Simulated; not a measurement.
# Ir2Se2S2, r2SCAN: a self-consistent calculation at fixed positions

Program: an electronic-structure code (development build), plane waves with its own PAW datasets. The cell is a known structure type with other elements put in, at an estimated volume. It was generated, and needn't be a real material.

## Input

Lengths are in Å, energies in eV and positions fractional. Keys for the starting density, mixing and convergence are left out.

```yaml
crystal:
  lattice:
    - [3.97748276, 0.0, 0.0]
    - [0.0, 3.97748276, 0.0]
    - [0.0, 0.0, 6.94970391]
  atoms:
    - { symbol: Ir, position: [0.25, 0.25, 0.18955] }
    - { symbol: Ir, position: [0.75, 0.75, 0.81045] }
    - { symbol: Se, position: [0.25, 0.25, 0.6367] }
    - { symbol: Se, position: [0.75, 0.75, 0.3633] }
    - { symbol: S, position: [0.75, 0.25, 0.0] }
    - { symbol: S, position: [0.25, 0.75, 0.0] }
kpoints:
  mp_grid: { grid: [5, 5, 3], shift: [0.5, 0.5, 0.0] }
magnetization:
  spin_polarized: false
scf:
  occupations: { method: methfessel_paxton, width: 0.0999 }
  lower_state_search: "off"
hamiltonian:
  pseudopotentials: { kind: paw }
  xc: r2scan
basis:
  ecutwfc: 500
```

## Result

- Free energy: -36662.0588 eV per cell, -6110.3431 eV per atom (its zero depends on the PAW datasets)
- Energy extrapolated to zero smearing: -36662.0581 eV per cell
- Valence electrons: 78
- k-points at the start of the run: 12
- Spin: not polarised

Electrons near each atom are the smooth valence density's integral over a sphere (radii in Å: Ir 1.40, Se 1.40, S 1.32). The spheres may overlap, only waves up to 11 Å⁻¹ are summed, and the values aren't ionic charges.

| Atom | Electrons |
|---|---|
| Ir 1 | 15.99 |
| Ir 2 | 15.99 |
| Se 3 | 14.70 |
| Se 4 | 14.70 |
| S 5 | 5.60 |
| S 6 | 5.60 |

Long-wave Fourier components of the smooth valence density, as its integral over the cell times exp(-iG·r), in electrons:

| h k l | d, Å | Re | Im |
|---|---|---|---|
| 0 0 1 | 6.950 | 2.19 | 0.00 |
| 0 0 2 | 3.475 | -13.4 | 0.00 |
| 0 1 1 | 3.452 | -2.95 | 0.00 |
| 0 1 -1 | 3.452 | 2.95 | 0.00 |
| 1 0 1 | 3.452 | -2.95 | 0.00 |
| 1 0 -1 | 3.452 | 2.95 | 0.00 |
| 1 1 0 | 2.812 | -34.8 | 0.00 |
| 1 -1 0 | 2.812 | 34.8 | 0.00 |
| 0 1 2 | 2.617 | -31.4 | 0.00 |
| 0 1 -2 | 2.617 | 31.4 | 0.00 |
| 1 0 2 | 2.617 | -31.4 | 0.00 |
| 1 0 -2 | 2.617 | 31.4 | 0.00 |
| 1 1 1 | 2.607 | 10.2 | 0.00 |
| 1 1 -1 | 2.607 | 10.2 | 0.00 |

This state isn't known to be the ground state.
